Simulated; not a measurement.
# Ag2Th, a composed functional: a self-consistent calculation at fixed positions

Program: an electronic-structure code (development build), plane waves with its own PAW datasets. The cell is a known structure type with other elements put in, at an estimated volume. It was generated, and needn't be a real material.

## Input

Lengths are in Å, energies in eV and positions fractional. Keys for the starting density, mixing and convergence are left out.

```yaml
crystal:
  lattice:
    - [0.0, 4.366674, 0.0]
    - [4.366674, 0.0, 0.0]
    - [2.183337, 2.183337, -5.087316]
  atoms:
    - { symbol: Ag, position: [0.75, 0.25, 0.5] }
    - { symbol: Ag, position: [0.25, 0.75, 0.5] }
    - { symbol: Th, position: [0.0, 0.0, 0.0] }
kpoints:
  mp_grid: { grid: [3, 3, 2], shift: [0, 0, 0] }
magnetization:
  spin_polarized: false
scf:
  occupations: { method: fermi_dirac }
hamiltonian:
  pseudopotentials: { kind: paw }
  xc:
    exchange: pbe
    correlation: pbe
    exx: { coeff: 0.203, omega: 0.141 }
basis:
  ecutwfc: 420
```

## Result

The hybrid ran on the mesh above. Its free energy and density were then corrected to a 5×5×4 mesh, by adding the change that a PBE run showed between the two meshes.

- Free energy: -28420.5555 eV per cell, -9473.5185 eV per atom (its zero depends on the PAW datasets)
- Valence electrons: 50
- k-points at the start of the run: 8
- Spin: not polarised

Electrons near each atom are the smooth valence density's integral over a sphere (radii in Å: Ag 1.40, Th 1.40). The spheres may overlap, only waves up to 11 Å⁻¹ are summed, and the values aren't ionic charges.

| Atom | Electrons |
|---|---|
| Ag 1 | 17.99 |
| Ag 2 | 17.99 |
| Th 3 | 8.26 |

Long-wave Fourier components of the smooth valence density, as the integral over the cell of the density times exp(-iG·r), in electrons:

| h k l | d, Å | Re | Im |
|---|---|---|---|
| 0 0 1 | 5.087 | -25.1 | 0.00 |
| 0 1 0 | 4.013 | 5.82 | 0.00 |
| 0 1 1 | 4.013 | 5.82 | 0.00 |
| 1 0 0 | 4.013 | 5.82 | 0.00 |
| 1 0 1 | 4.013 | 5.82 | 0.00 |
| 1 1 1 | 3.088 | -21.9 | 0.00 |
| 1 -1 0 | 3.088 | -21.9 | 0.00 |
| 0 1 2 | 2.679 | 2.93 | 0.00 |
| 0 1 -1 | 2.679 | 2.93 | 0.00 |
| 1 0 2 | 2.679 | 2.93 | 0.00 |
| 1 0 -1 | 2.679 | 2.93 | 0.00 |
| 1 1 0 | 2.640 | 25.5 | 0.00 |
| 1 1 2 | 2.640 | 25.5 | 0.00 |
| 1 -1 1 | 2.640 | 25.5 | 0.00 |

This state isn't known to be the ground state.
